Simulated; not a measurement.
# O8Tb2Bi4I2, PBE +U: a self-consistent calculation at fixed positions

Program: an electronic-structure code (development build), plane waves with its own PAW datasets. The cell is a slab in vacuum. It was generated, and needn't be a real material.

## Input

Lengths are in Å, energies in eV and positions fractional. Keys for the starting density, mixing and convergence are left out.

```yaml
crystal:
  lattice:
    - [3.904917, 0.0, 0.0]
    - [-0.038623, -3.939398, 0.0]
    - [0.0, 0.0, 34.55528183]
  atoms:
    - { symbol: O, position: [0.947832, 0.477871, 0.47800706] }
    - { symbol: O, position: [0.959624, 0.456514, 0.75333408] }
    - { symbol: O, position: [0.494668, 0.026352, 0.48182743] }
    - { symbol: O, position: [0.481205, 0.95443, 0.75401734] }
    - { symbol: O, position: [0.026682, 0.481571, 0.28699754] }
    - { symbol: O, position: [0.000504, 0.511595, 0.55677851] }
    - { symbol: O, position: [0.484051, 0.020477, 0.28537063] }
    - { symbol: O, position: [0.437746, 0.98601, 0.55949183] }
    - { symbol: Tb, position: [0.025867, 0.995459, 0.24598266], spin: 6.0 }
    - { symbol: Tb, position: [0.987155, 0.997958, 0.51980397], spin: -6.0 }
    - { symbol: Bi, position: [0.476072, 0.497938, 0.45222338] }
    - { symbol: Bi, position: [0.522752, 0.412533, 0.72996024] }
    - { symbol: Bi, position: [0.497644, 0.517751, 0.31547658] }
    - { symbol: Bi, position: [0.460177, 0.433803, 0.58753092] }
    - { symbol: I, position: [0.00275, 0.997713, 0.38413101] }
    - { symbol: I, position: [0.959458, 0.94338, 0.65920214] }
kpoints:
  mp_grid: { grid: [5, 5, 1], shift: [0.5, 0.5, 0.0] }
magnetization:
  spin_polarized: true
scf:
  occupations: { method: cold, width: 0.0279 }
hamiltonian:
  pseudopotentials: { kind: paw }
  xc: pbe
  hubbard:
    sites: [{ species: Tb, l: f, u_eff: 2.22 }]
    projectors: all-electron-ortho-atomic
efield:
  axis: 3
  dipole_correction: true
basis:
  ecutwfc: 420
```

## Result

- Free energy: -89039.2685 eV per cell, -5564.9543 eV per atom (its zero depends on the PAW datasets)
- Energy extrapolated to zero smearing: -89039.2687 eV per cell
- Valence electrons: 180
- k-points at the start of the run: 13
- Spin: collinear
- Total spin moment of the cell: about 0.8 μB

Electrons near each atom are the smooth valence density's integral over a sphere (radii in Å: O 0.95, Tb 1.40, Bi 1.40, I 1.40). The spheres may overlap, only waves up to 11 Å⁻¹ are summed, and the values aren't ionic charges. The spin moments are the program's own, from other spheres that don't overlap.

| Atom | Electrons | Spin moment, μB |
|---|---|---|
| O 1 | 5.75 | 0.00 |
| O 2 | 5.60 | 0.15 |
| O 3 | 5.73 | 0.00 |
| O 4 | 5.54 | 0.19 |
| O 5 | 5.72 | 0.01 |
| O 6 | 5.73 | 0.00 |
| O 7 | 5.71 | 0.00 |
| O 8 | 5.77 | -0.01 |
| Tb 9 | 16.72 | 5.63 |
| Tb 10 | 16.84 | -5.84 |
| Bi 11 | 12.90 | 0.00 |
| Bi 12 | 13.10 | 0.00 |
| Bi 13 | 12.80 | 0.00 |
| Bi 14 | 12.87 | 0.00 |
| I 15 | 15.12 | 0.00 |
| I 16 | 15.08 | -0.01 |

Long-wave Fourier components of the smooth valence density, as its integral over the cell times exp(-iG·r), in electrons:

| h k l | d, Å | Re | Im |
|---|---|---|---|
| 0 0 1 | 34.555 | -100 | -5.95 |
| 0 0 2 | 17.278 | -13.2 | -0.94 |
| 0 0 3 | 11.518 | 8.42 | 11.7 |
| 0 0 4 | 8.639 | 45.0 | -12.6 |
| 0 0 5 | 6.911 | -25.8 | 5.12 |
| 0 0 6 | 5.759 | -20.8 | 1.19 |
| 0 0 7 | 4.936 | 9.29 | -0.02 |
| 0 0 8 | 4.319 | 18.9 | -5.84 |
| 0 1 0 | 3.939 | 14.2 | -4.95 |
| 0 1 1 | 3.914 | -3.39 | -9.05 |
| 0 1 -1 | 3.914 | -9.72 | 13.3 |
| 1 0 0 | 3.905 | 12.6 | -2.06 |
| 1 0 1 | 3.880 | -13.3 | -11.1 |
| 1 0 -1 | 3.880 | 0.34 | 13.9 |

This state isn't known to be the ground state. An open f shell has many self-consistent states, and a run often ends in a higher one.
